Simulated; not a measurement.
# Ca4C6Li2H2, r2SCAN: a self-consistent calculation at fixed positions

Program: an electronic-structure code (development build), plane waves with its own PAW datasets. The cell is a slab in vacuum. It was generated, and needn't be a real material.

## Input

Lengths are in Å, energies in eV and positions fractional. Keys for the starting density, mixing and convergence are left out.

```yaml
crystal:
  lattice:
    - [6.906785, 0.0, 0.0]
    - [0.123728, -6.794283, 0.0]
    - [0.0, 0.0, 12.718065]
  atoms:
    - { symbol: Ca, position: [0.678585, 0.178464, 0.072959] }
    - { symbol: Ca, position: [0.180915, 0.314058, 0.073463] }
    - { symbol: Ca, position: [0.316904, 0.81841, 0.0726] }
    - { symbol: Ca, position: [0.816093, 0.676715, 0.07366] }
    - { symbol: C, position: [0.127022, 0.624346, 0.22076] }
    - { symbol: C, position: [0.632313, 0.855664, 0.221185] }
    - { symbol: C, position: [0.860122, 0.355051, 0.220196] }
    - { symbol: C, position: [0.357472, 0.12902, 0.220843] }
    - { symbol: C, position: [0.49287, 0.989625, 0.220006] }
    - { symbol: C, position: [0.998115, 0.49024, 0.220269] }
    - { symbol: Li, position: [0.995451, 0.989152, 0.221087] }
    - { symbol: Li, position: [0.493617, 0.491362, 0.218598] }
    - { symbol: H, position: [0.996355, 0.997623, 0.074736] }
    - { symbol: H, position: [0.497448, 0.499591, 0.074261] }
kpoints:
  mp_grid: { grid: [3, 3, 1], shift: [0.5, 0.5, 0.0] }
magnetization:
  spin_polarized: false
scf:
  occupations: { method: fermi_dirac }
  lower_state_search: "off"
hamiltonian:
  pseudopotentials: { kind: paw }
  xc: r2scan
basis:
  ecutwfc: 500
```

## Result

- Free energy: -9233.9014 eV per cell, -659.5644 eV per atom (its zero depends on the PAW datasets)
- Energy extrapolated to zero smearing: -9233.7616 eV per cell
- Valence electrons: 72
- k-points at the start of the run: 5
- Spin: not polarised

Electrons near each atom are the smooth valence density's integral over a sphere (radii in Å: Ca 1.40, C 1.06, Li 1.40, H 0.66). The spheres may overlap, only waves up to 11 Å⁻¹ are summed, and the values aren't ionic charges.

| Atom | Electrons |
|---|---|
| Ca 1 | 8.45 |
| Ca 2 | 8.47 |
| Ca 3 | 8.45 |
| Ca 4 | 8.46 |
| C 5 | 4.09 |
| C 6 | 4.03 |
| C 7 | 3.97 |
| C 8 | 4.02 |
| C 9 | 4.69 |
| C 10 | 4.72 |
| Li 11 | 2.53 |
| Li 12 | 2.54 |
| H 13 | 0.65 |
| H 14 | 0.65 |

Long-wave Fourier components of the smooth valence density, as its integral over the cell times exp(-iG·r), in electrons:

| h k l | d, Å | Re | Im |
|---|---|---|---|
| 0 0 1 | 12.718 | 41.0 | -46.7 |
| 1 0 0 | 6.906 | -0.02 | -0.12 |
| 0 1 0 | 6.794 | 0.07 | -0.17 |
| 0 0 2 | 6.359 | -3.71 | -38.2 |
| 1 0 1 | 6.069 | -0.24 | -0.17 |
| 1 0 -1 | 6.069 | -0.08 | 0.07 |
| 0 1 1 | 5.993 | -0.02 | -0.09 |
| 0 1 -1 | 5.993 | 0.18 | -0.18 |
| 1 1 0 | 4.888 | -11.4 | -0.91 |
| 1 -1 0 | 4.800 | -10.8 | 0.01 |
| 1 0 2 | 4.678 | -0.30 | 0.09 |
| 1 0 -2 | 4.678 | -0.27 | -0.02 |
| 0 1 -2 | 4.643 | 0.29 | -0.10 |
| 1 1 1 | 4.562 | -5.00 | 8.59 |

This state isn't known to be the ground state.
